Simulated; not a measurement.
# ZrRh, PBE: a self-consistent calculation at fixed positions

Program: an electronic-structure code (development build), plane waves with its own PAW datasets. The cell matches entry 1523579 of the Crystallography Open Database, at 0.965 times its volume per atom.

## Input

Lengths are in Å, energies in eV and positions fractional. Keys for the starting density, mixing and convergence are left out.

```yaml
crystal:
  lattice:
    - [3.2564994, 0.0, 0.0]
    - [0.0, 3.2564994, 0.0]
    - [0.0, 0.0, 3.2564994]
  atoms:
    - { symbol: Zr, position: [0.5, 0.5, 0.5] }
    - { symbol: Rh, position: [0.0, 0.0, 0.0] }
kpoints:
  mp_grid: { grid: [6, 6, 6], shift: [0.0, 0.0, 0.0] }
magnetization:
  spin_polarized: false
scf:
  occupations: { method: fermi_dirac }
  lower_state_search: "off"
hamiltonian:
  pseudopotentials: { kind: paw }
  xc: pbe
basis:
  ecutwfc: 420
```

## Result

- Free energy: -10588.2486 eV per cell, -5294.1243 eV per atom (its zero depends on the PAW datasets)
- Energy extrapolated to zero smearing: -10588.2198 eV per cell
- Valence electrons: 29
- k-points at the start of the run: 20
- Spin: not polarised

Electrons near each atom are the smooth valence density's integral over a sphere (radii in Å: Zr 1.40, Rh 1.40). The spheres may overlap, only waves up to 11 Å⁻¹ are summed, and the values aren't ionic charges.

| Atom | Electrons |
|---|---|
| Zr 1 | 10.14 |
| Rh 2 | 16.41 |

Long-wave Fourier components of the smooth valence density, as its integral over the cell times exp(-iG·r), in electrons:

| h k l | d, Å | Re | Im |
|---|---|---|---|
| 0 0 1 | 3.256 | 4.99 | 0.00 |
| 0 1 0 | 3.256 | 4.99 | 0.00 |
| 1 0 0 | 3.256 | 4.99 | 0.00 |
| 0 1 1 | 2.303 | 12.2 | 0.00 |
| 0 1 -1 | 2.303 | 12.2 | 0.00 |
| 1 0 1 | 2.303 | 12.2 | 0.00 |
| 1 0 -1 | 2.303 | 12.2 | 0.00 |
| 1 1 0 | 2.303 | 12.2 | 0.00 |
| 1 -1 0 | 2.303 | 12.2 | 0.00 |
| 1 1 1 | 1.880 | 3.16 | 0.00 |
| 1 1 -1 | 1.880 | 3.16 | 0.00 |
| 1 -1 1 | 1.880 | 3.16 | 0.00 |
| 1 -1 -1 | 1.880 | 3.16 | 0.00 |
| 0 0 2 | 1.628 | 6.43 | 0.00 |

This state isn't known to be the ground state.
